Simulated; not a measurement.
# Ag2S6Ta2, PBE: a self-consistent calculation at fixed positions

Program: an electronic-structure code (development build), plane waves with its own PAW datasets. The cell matches entry 1509527 of the Crystallography Open Database, at 1.036 times its volume per atom.

## Input

Lengths are in Å, energies in eV and positions fractional. Keys for the starting density, mixing and convergence are left out.

```yaml
crystal:
  lattice:
    - [3.415683, 0.0, 0.0]
    - [1.707842, -7.114093, 0.0]
    - [0.0, 0.0, -7.840842]
  atoms:
    - { symbol: Ag, position: [0.998, 0.004, 0.75] }
    - { symbol: Ag, position: [0.002, 0.996, 0.25] }
    - { symbol: S, position: [0.893, 0.214, 0.015] }
    - { symbol: S, position: [0.107, 0.786, 0.515] }
    - { symbol: S, position: [0.675, 0.65, 0.836] }
    - { symbol: S, position: [0.325, 0.35, 0.336] }
    - { symbol: Ta, position: [0.2621, 0.4758, 0.012] }
    - { symbol: Ta, position: [0.7379, 0.5242, 0.512] }
    - { symbol: S, position: [0.668, 0.664, 0.186] }
    - { symbol: S, position: [0.332, 0.336, 0.686] }
kpoints:
  mp_grid: { grid: [5, 3, 3], shift: [0.5, 0.0, 0.5] }
magnetization:
  spin_polarized: false
scf:
  occupations: { method: fermi_dirac }
  lower_state_search: "off"
hamiltonian:
  pseudopotentials: { kind: paw }
  xc: pbe
basis:
  ecutwfc: 420
```

## Result

- Free energy: -40464.6248 eV per cell, -4046.4625 eV per atom (its zero depends on the PAW datasets)
- Energy extrapolated to zero smearing: -40464.6162 eV per cell
- Valence electrons: 100
- k-points at the start of the run: 16
- Spin: not polarised

Electrons near each atom are the smooth valence density's integral over a sphere (radii in Å: Ag 1.40, S 1.32, Ta 1.40). The spheres may overlap, only waves up to 11 Å⁻¹ are summed, and the values aren't ionic charges.

| Atom | Electrons |
|---|---|
| Ag 1 | 17.98 |
| Ag 2 | 17.98 |
| S 3 | 5.47 |
| S 4 | 5.47 |
| S 5 | 5.41 |
| S 6 | 5.41 |
| Ta 7 | 11.14 |
| Ta 8 | 11.14 |
| S 9 | 5.37 |
| S 10 | 5.37 |

Long-wave Fourier components of the smooth valence density, as its integral over the cell times exp(-iG·r), in electrons:

| h k l | d, Å | Re | Im |
|---|---|---|---|
| 0 1 0 | 7.114 | 3.70 | 0.00 |
| 0 1 1 | 5.269 | 0.62 | -5.05 |
| 0 1 -1 | 5.269 | -0.62 | -5.05 |
| 0 0 2 | 3.920 | -14.3 | -2.69 |
| 0 2 0 | 3.557 | 31.6 | 0.00 |
| 0 1 2 | 3.434 | -36.6 | 0.98 |
| 0 1 -2 | 3.434 | -36.6 | -0.98 |
| 1 0 0 | 3.321 | 24.9 | 0.00 |
| 1 1 0 | 3.321 | 24.9 | 0.00 |
| 0 2 1 | 3.239 | 1.41 | -3.24 |
| 0 2 -1 | 3.239 | -1.41 | -3.24 |
| 1 1 1 | 3.058 | 0.80 | 5.48 |
| 1 1 -1 | 3.058 | -0.80 | 5.48 |
| 1 0 1 | 3.058 | -0.80 | -5.48 |

This state isn't known to be the ground state.
